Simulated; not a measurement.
# FeLaO3, LDA with spin-orbit coupling: a self-consistent calculation at fixed positions

Program: an electronic-structure code (development build), plane waves with its own PAW datasets. The cell is a known structure type with other elements put in, at an estimated volume. It was generated, and needn't be a real material.

## Input

Lengths are in Å, energies in eV and positions fractional. Keys for the starting density, mixing and convergence are left out.

```yaml
crystal:
  lattice:
    - [3.7762858, 0.0, 0.0]
    - [0.0, 3.7762858, 0.0]
    - [0.0, 0.0, 3.92817878]
  atoms:
    - { symbol: Fe, position: [0.0, 0.0, 0.0], spin: 4, spin_axis: [1.0, 0.0, 0.0] }
    - { symbol: La, position: [0.5, 0.5, 0.5] }
    - { symbol: O, position: [0.0, 0.0, 0.5] }
    - { symbol: O, position: [0.5, 0.0, 0.0] }
    - { symbol: O, position: [0.0, 0.5, 0.0] }
kpoints:
  mp_grid: { grid: [5, 5, 5], shift: [0.5, 0.5, 0.5] }
magnetization:
  noncollinear: true
  spin_orbit: true
scf:
  occupations: { method: fermi_dirac }
hamiltonian:
  pseudopotentials: { kind: paw_fr }
  xc: lda
basis:
  ecutwfc: 420
```

## Result

- Free energy: -12172.1296 eV per cell, -2434.4259 eV per atom (its zero depends on the PAW datasets)
- Energy extrapolated to zero smearing: -12172.0840 eV per cell
- Valence electrons: 45
- k-points at the start of the run: 27
- Spin: spinor wavefunctions
- Total spin moment of the cell: about (2.8, 0.0, 0.0) μB

Electrons near each atom are the smooth valence density's integral over a sphere (radii in Å: Fe 1.40, La 1.40, O 0.95). The spheres may overlap, only waves up to 11 Å⁻¹ are summed, and the values aren't ionic charges. The spin moments are the program's own, under a smooth weight round each atom that overlaps its neighbours', so an atom can show some of a neighbour's spin and they needn't add up to the total.

| Atom | Electrons | Spin moment (x, y, z), μB |
|---|---|---|
| Fe 1 | 17.03 | 2.37, 0.00, 0.00 |
| La 2 | 8.14 | 0.00, 0.00, 0.00 |
| O 3 | 5.67 | 0.26, 0.00, 0.00 |
| O 4 | 5.70 | 0.37, 0.00, 0.00 |
| O 5 | 5.70 | 0.37, 0.00, 0.00 |

Long-wave Fourier components of the smooth valence density, as its integral over the cell times exp(-iG·r), in electrons:

| h k l | d, Å | Re | Im |
|---|---|---|---|
| 0 0 1 | 3.928 | 12.1 | 0.00 |
| 0 1 0 | 3.776 | 12.1 | 0.00 |
| 1 0 0 | 3.776 | 12.1 | 0.00 |
| 0 1 1 | 2.722 | 9.83 | 0.00 |
| 0 1 -1 | 2.722 | 9.83 | 0.00 |
| 1 0 1 | 2.722 | 9.83 | 0.00 |
| 1 0 -1 | 2.722 | 9.83 | 0.00 |
| 1 1 0 | 2.670 | 9.65 | 0.00 |
| 1 -1 0 | 2.670 | 9.65 | 0.00 |
| 1 1 1 | 2.208 | -3.11 | 0.00 |
| 1 1 -1 | 2.208 | -3.11 | 0.00 |
| 1 -1 1 | 2.208 | -3.11 | 0.00 |
| 1 -1 -1 | 2.208 | -3.11 | 0.00 |
| 0 0 2 | 1.964 | 18.3 | 0.00 |

This state isn't known to be the ground state.
